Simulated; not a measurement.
# MgCl2, r2SCAN: a self-consistent calculation at fixed positions

Program: an electronic-structure code (development build), plane waves with its own PAW datasets. The system is an isolated atom, molecule or cluster in a periodic box.

## Input

Lengths are in Å, energies in eV and positions fractional. Keys for the starting density, mixing and convergence are left out.

```yaml
crystal:
  lattice:
    - [16.360502, 0.0, 0.0]
    - [0.0, 16.360502, 0.0]
    - [0.0, 0.0, 16.360502]
  atoms:
    - { symbol: Mg, position: [0.5, 0.5, 0.5] }
    - { symbol: Cl, position: [0.5, 0.5, 0.649385253] }
    - { symbol: Cl, position: [0.5, 0.5, 0.350614747] }
kpoints:
  mp_grid: { grid: [1, 1, 1], shift: [0.0, 0.0, 0.0] }
magnetization:
  spin_polarized: false
scf:
  occupations: { method: fermi_dirac, width: 0.0788 }
  lower_state_search: "off"
hamiltonian:
  pseudopotentials: { kind: paw }
  xc: r2scan
basis:
  ecutwfc: 500
```

## Result

- Free energy: -4096.8004 eV per cell, -1365.6001 eV per atom (its zero depends on the PAW datasets)
- Energy extrapolated to zero smearing: -4096.8004 eV per cell
- Valence electrons: 24
- k-points at the start of the run: 1
- Spin: not polarised

Electrons near each atom are the smooth valence density's integral over a sphere (radii in Å: Mg 1.40, Cl 1.28). The spheres may overlap, only waves up to 11 Å⁻¹ are summed, and the values aren't ionic charges.

| Atom | Electrons |
|---|---|
| Mg 1 | 8.62 |
| Cl 2 | 6.16 |
| Cl 3 | 6.16 |

Long-wave Fourier components of the smooth valence density, as its integral over the cell times exp(-iG·r), in electrons:

| h k l | d, Å | Re | Im |
|---|---|---|---|
| 0 0 1 | 16.360 | -17.6 | 0.00 |
| 0 1 0 | 16.360 | -23.5 | 0.00 |
| 1 0 0 | 16.360 | -23.5 | 0.00 |
| 0 1 1 | 11.569 | 17.3 | 0.00 |
| 0 1 -1 | 11.569 | 17.3 | 0.00 |
| 1 0 1 | 11.569 | 17.3 | 0.00 |
| 1 0 -1 | 11.569 | 17.3 | 0.00 |
| 1 1 0 | 11.569 | 23.0 | 0.00 |
| 1 -1 0 | 11.569 | 23.0 | 0.00 |
| 1 1 1 | 9.446 | -17.0 | 0.00 |
| 1 1 -1 | 9.446 | -17.0 | 0.00 |
| 1 -1 1 | 9.446 | -17.0 | 0.00 |
| 1 -1 -1 | 9.446 | -17.0 | 0.00 |
| 0 0 2 | 8.180 | 4.66 | 0.00 |

This state isn't known to be the ground state.
